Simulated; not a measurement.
# Sn2Se8Cu4Ba2, PBE: a self-consistent calculation at fixed positions

Program: an electronic-structure code (development build), plane waves with its own PAW datasets. The cell is a slab in vacuum. It was generated, and needn't be a real material.

## Input

Lengths are in Å, energies in eV and positions fractional. Keys for the starting density, mixing and convergence are left out.

```yaml
crystal:
  lattice:
    - [6.430667, 0.0, 0.0]
    - [-2.526993, -5.616821, 0.0]
    - [0.0, 0.0, 22.066063]
  atoms:
    - { symbol: Sn, position: [0.70382, 0.475099, 0.284146] }
    - { symbol: Sn, position: [0.411251, 0.716003, 0.037095] }
    - { symbol: Se, position: [0.232858, 0.096347, 0.295367] }
    - { symbol: Se, position: [0.110282, 0.317285, 0.038445] }
    - { symbol: Se, position: [0.615506, 0.810168, 0.303235] }
    - { symbol: Se, position: [0.780625, 0.651608, 0.044431] }
    - { symbol: Se, position: [0.86181, 0.505861, 0.390687] }
    - { symbol: Se, position: [0.419435, 0.066987, 0.458719] }
    - { symbol: Se, position: [0.989082, 0.474697, 0.206883] }
    - { symbol: Se, position: [0.507542, 0.99288, 0.125476] }
    - { symbol: Cu, position: [0.308432, 0.831322, 0.353239] }
    - { symbol: Cu, position: [0.70732, 0.442288, 0.499628] }
    - { symbol: Cu, position: [0.310549, 0.7945, 0.238759] }
    - { symbol: Cu, position: [0.795003, 0.432279, 0.102519] }
    - { symbol: Ba, position: [0.928676, 0.003273, 0.424633] }
    - { symbol: Ba, position: [0.965635, 0.990304, 0.150488] }
kpoints:
  mp_grid: { grid: [3, 3, 1], shift: [0.0, 0.5, 0.0] }
magnetization:
  spin_polarized: false
scf:
  occupations: { method: fermi_dirac }
  lower_state_search: "off"
hamiltonian:
  pseudopotentials: { kind: paw }
  xc: pbe
basis:
  ecutwfc: 420
```

## Result

- Free energy: -94204.9787 eV per cell, -5887.8112 eV per atom (its zero depends on the PAW datasets)
- Energy extrapolated to zero smearing: -94204.8638 eV per cell
- Valence electrons: 252
- k-points at the start of the run: 5
- Spin: not polarised

Electrons near each atom are the smooth valence density's integral over a sphere (radii in Å: Sn 1.40, Se 1.40, Cu 1.40, Ba 1.40). The spheres may overlap, only waves up to 11 Å⁻¹ are summed, and the values aren't ionic charges.

| Atom | Electrons |
|---|---|
| Sn 1 | 12.33 |
| Sn 2 | 12.31 |
| Se 3 | 15.04 |
| Se 4 | 14.99 |
| Se 5 | 15.25 |
| Se 6 | 15.72 |
| Se 7 | 15.08 |
| Se 8 | 14.94 |
| Se 9 | 15.15 |
| Se 10 | 15.08 |
| Cu 11 | 18.60 |
| Cu 12 | 18.16 |
| Cu 13 | 18.63 |
| Cu 14 | 19.15 |
| Ba 15 | 7.37 |
| Ba 16 | 7.42 |

Long-wave Fourier components of the smooth valence density, as its integral over the cell times exp(-iG·r), in electrons:

| h k l | d, Å | Re | Im |
|---|---|---|---|
| 0 0 1 | 22.066 | 2.54 | -153 |
| 0 0 2 | 11.033 | 7.43 | -2.11 |
| 0 0 3 | 7.355 | 16.7 | -41.5 |
| 1 0 0 | 5.864 | -11.2 | 16.4 |
| 1 0 1 | 5.668 | 13.1 | 4.46 |
| 1 0 -1 | 5.668 | 20.1 | -4.74 |
| 0 1 0 | 5.617 | -16.8 | 25.1 |
| 0 0 4 | 5.516 | 21.1 | -41.1 |
| 0 1 1 | 5.443 | 10.3 | 3.13 |
| 0 1 -1 | 5.443 | -44.5 | 8.06 |
| 1 -1 0 | 5.281 | -54.4 | -41.3 |
| 1 0 2 | 5.178 | 18.2 | 20.4 |
| 1 0 -2 | 5.178 | -21.2 | 41.3 |
| 1 -1 1 | 5.136 | -12.8 | 83.8 |

This state isn't known to be the ground state.
